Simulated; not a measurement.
# CaAu2Bi2, a composed functional: a self-consistent calculation at fixed positions

Program: an electronic-structure code (development build), plane waves with its own PAW datasets. The cell is a known structure type with other elements put in, at an estimated volume. It was generated, and needn't be a real material.

## Input

Lengths are in Å, energies in eV and positions fractional. Keys for the starting density, mixing and convergence are left out.

```yaml
crystal:
  lattice:
    - [4.842449, 0.0, 0.0]
    - [-2.421224, 4.193686, 0.0]
    - [0.0, 0.0, 7.843709]
  atoms:
    - { symbol: Ca, position: [0.0, 0.0, 0.0] }
    - { symbol: Au, position: [0.3333, 0.6667, 0.6301] }
    - { symbol: Au, position: [0.6667, 0.3333, 0.3699] }
    - { symbol: Bi, position: [0.3333, 0.6667, 0.2413] }
    - { symbol: Bi, position: [0.6667, 0.3333, 0.7587] }
kpoints:
  mp_grid: { grid: [3, 3, 1], shift: [0, 0, 0] }
magnetization:
  spin_polarized: false
scf:
  occupations: { method: fermi_dirac, width: 0.0168 }
hamiltonian:
  pseudopotentials: { kind: paw }
  xc:
    exchange: pbe
    correlation: pbe
    exx: [{ coeff: 0.314, omega: 0.471 }, { coeff: 0.122 }]
basis:
  ecutwfc: 420
```

## Result

The hybrid ran on the mesh above. Its free energy and density were then corrected to a 4×4×3 mesh, by adding the change that a PBE run showed between the two meshes.

- Free energy: -52921.0313 eV per cell, -10584.2063 eV per atom (its zero depends on the PAW datasets)
- Valence electrons: 78
- k-points at the start of the run: 4
- Spin: not polarised

Electrons near each atom are the smooth valence density's integral over a sphere (radii in Å: Ca 1.40, Au 1.40, Bi 1.40). The spheres may overlap, only waves up to 11 Å⁻¹ are summed, and the values aren't ionic charges.

| Atom | Electrons |
|---|---|
| Ca 1 | 8.30 |
| Au 2 | 17.69 |
| Au 3 | 17.69 |
| Bi 4 | 12.82 |
| Bi 5 | 12.82 |

Long-wave Fourier components of the smooth valence density, as its integral over the cell times exp(-iG·r), in electrons:

| h k l | d, Å | Re | Im |
|---|---|---|---|
| 0 0 1 | 7.844 | -13.8 | 0.00 |
| 0 1 0 | 4.194 | -18.3 | 0.00 |
| 1 0 0 | 4.194 | -18.3 | 0.00 |
| 1 -1 0 | 4.194 | -18.3 | 0.00 |
| 0 0 2 | 3.922 | -15.0 | 0.00 |
| 0 1 1 | 3.698 | 14.4 | 0.00 |
| 0 1 -1 | 3.698 | 15.9 | 0.00 |
| 1 0 1 | 3.698 | 15.9 | 0.00 |
| 1 0 -1 | 3.698 | 14.4 | 0.00 |
| 1 -1 1 | 3.698 | 14.4 | 0.00 |
| 1 -1 -1 | 3.698 | 16.0 | 0.00 |
| 0 1 2 | 2.865 | 34.4 | 0.00 |
| 0 1 -2 | 2.865 | -7.33 | 0.00 |
| 1 0 2 | 2.865 | -7.33 | 0.00 |

This state isn't known to be the ground state.
